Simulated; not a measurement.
# P2K4Be, PBE: a self-consistent calculation at fixed positions

Program: an electronic-structure code (development build), plane waves with its own PAW datasets. The cell is strained, with displaced atoms. It was generated, and needn't be a real material.

## Input

Lengths are in Å, energies in eV and positions fractional. Keys for the starting density, mixing and convergence are left out.

```yaml
crystal:
  lattice:
    - [5.501811, -0.009613, 0.003199]
    - [-2.759231, 4.774186, 0.001698]
    - [0.010346, -3.173874, 8.237156]
  atoms:
    - { symbol: P, position: [0.085671, 0.227623, 0.251061] }
    - { symbol: P, position: [0.959604, 0.865087, 0.737164] }
    - { symbol: K, position: [0.366604, 0.739248, 0.117938] }
    - { symbol: K, position: [0.649455, 0.254676, 0.879849] }
    - { symbol: K, position: [0.190511, 0.377547, 0.599367] }
    - { symbol: K, position: [0.809648, 0.581914, 0.363313] }
    - { symbol: Be, position: [0.024491, 0.046571, 0.016881] }
kpoints:
  mp_grid: { grid: [4, 4, 3], shift: [0.0, 0.0, 0.0] }
magnetization:
  spin_polarized: false
scf:
  occupations: { method: fermi_dirac }
  lower_state_search: "off"
hamiltonian:
  pseudopotentials: { kind: paw }
  xc: pbe
basis:
  ecutwfc: 420
```

## Result

- Free energy: -7757.1658 eV per cell, -1108.1665 eV per atom (its zero depends on the PAW datasets)
- Energy extrapolated to zero smearing: -7757.1653 eV per cell
- Valence electrons: 48
- k-points at the start of the run: 26
- Spin: not polarised

Electrons near each atom are the smooth valence density's integral over a sphere (radii in Å: P 1.39, K 1.40, Be 1.31). The spheres may overlap, only waves up to 11 Å⁻¹ are summed, and the values aren't ionic charges.

| Atom | Electrons |
|---|---|
| P 1 | 4.55 |
| P 2 | 4.31 |
| K 3 | 7.86 |
| K 4 | 7.85 |
| K 5 | 7.88 |
| K 6 | 7.87 |
| Be 7 | 1.96 |

Long-wave Fourier components of the smooth valence density, as its integral over the cell times exp(-iG·r), in electrons:

| h k l | d, Å | Re | Im |
|---|---|---|---|
| 0 0 1 | 8.239 | 1.30 | -1.42 |
| 1 -1 0 | 4.686 | -0.03 | 1.24 |
| 0 1 -1 | 4.682 | 0.13 | -2.38 |
| 1 0 0 | 4.674 | 4.19 | -0.72 |
| 1 -1 1 | 4.453 | -6.93 | 1.00 |
| 0 1 0 | 4.452 | -7.32 | -2.53 |
| 1 0 -1 | 4.438 | -7.46 | 0.91 |
| 0 0 2 | 4.120 | -3.46 | -0.45 |
| 1 -1 -1 | 3.777 | -9.80 | -0.61 |
| 1 0 1 | 3.773 | -9.10 | 0.99 |
| 0 1 -2 | 3.773 | -7.43 | 0.24 |
| 0 1 1 | 3.435 | 14.6 | 3.65 |
| 1 -1 2 | 3.434 | 15.0 | -0.10 |
| 1 0 -2 | 3.425 | 15.0 | -2.00 |

This state isn't known to be the ground state.
